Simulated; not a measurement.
# In5CoHo, PBE: a self-consistent calculation at fixed positions

Program: an electronic-structure code (development build), plane waves with its own PAW datasets. The cell is strained, with displaced atoms. It was generated, and needn't be a real material.

## Input

Lengths are in Å, energies in eV and positions fractional. Keys for the starting density, mixing and convergence are left out.

```yaml
crystal:
  lattice:
    - [4.38387, -0.073054, 0.001279]
    - [-0.073054, 4.38136, 0.047555]
    - [0.002085, 0.077508, 7.26698]
  atoms:
    - { symbol: In, position: [0.00753, 0.498888, 0.311791] }
    - { symbol: In, position: [0.510103, 0.995567, 0.302687] }
    - { symbol: In, position: [0.998537, 0.499025, 0.69526] }
    - { symbol: In, position: [0.512763, 0.001004, 0.694515] }
    - { symbol: Co, position: [0.997205, 0.005405, 0.497222] }
    - { symbol: In, position: [0.503724, 0.499747, 0.005146] }
    - { symbol: Ho, position: [0.005365, 0.996814, 0.004031] }
kpoints:
  mp_grid: { grid: [4, 4, 3], shift: [0.5, 0.5, 0.5] }
magnetization:
  spin_polarized: false
scf:
  occupations: { method: fermi_dirac }
  lower_state_search: "off"
hamiltonian:
  pseudopotentials: { kind: paw }
  xc: pbe
basis:
  ecutwfc: 420
```

## Result

- Free energy: -44433.5640 eV per cell, -6347.6520 eV per atom (its zero depends on the PAW datasets)
- Energy extrapolated to zero smearing: -44433.2076 eV per cell
- Valence electrons: 103
- k-points at the start of the run: 24
- Spin: not polarised

Electrons near each atom are the smooth valence density's integral over a sphere (radii in Å: In 1.40, Co 1.39, Ho 1.40). The spheres may overlap, only waves up to 11 Å⁻¹ are summed, and the values aren't ionic charges.

| Atom | Electrons |
|---|---|
| In 1 | 11.70 |
| In 2 | 11.69 |
| In 3 | 11.67 |
| In 4 | 11.66 |
| Co 5 | 16.93 |
| In 6 | 11.64 |
| Ho 7 | 19.13 |

Long-wave Fourier components of the smooth valence density, as its integral over the cell times exp(-iG·r), in electrons:

| h k l | d, Å | Re | Im |
|---|---|---|---|
| 0 0 1 | 7.266 | -1.35 | -1.03 |
| 1 0 0 | 4.382 | 21.7 | 0.96 |
| 0 1 0 | 4.379 | 21.6 | -0.10 |
| 0 1 1 | 3.787 | -6.76 | 0.21 |
| 1 0 1 | 3.754 | -8.54 | -1.00 |
| 1 0 -1 | 3.751 | -7.32 | -0.72 |
| 0 1 -1 | 3.715 | -7.29 | 1.30 |
| 0 0 2 | 3.633 | 11.2 | -0.52 |
| 1 -1 0 | 3.150 | 3.31 | 1.43 |
| 1 1 0 | 3.047 | 3.41 | 0.57 |
| 1 -1 -1 | 2.906 | 17.7 | -1.21 |
| 1 -1 1 | 2.875 | 18.5 | -2.95 |
| 0 1 2 | 2.826 | 17.4 | -0.66 |
| 1 1 1 | 2.826 | 17.7 | -1.33 |

This state isn't known to be the ground state.
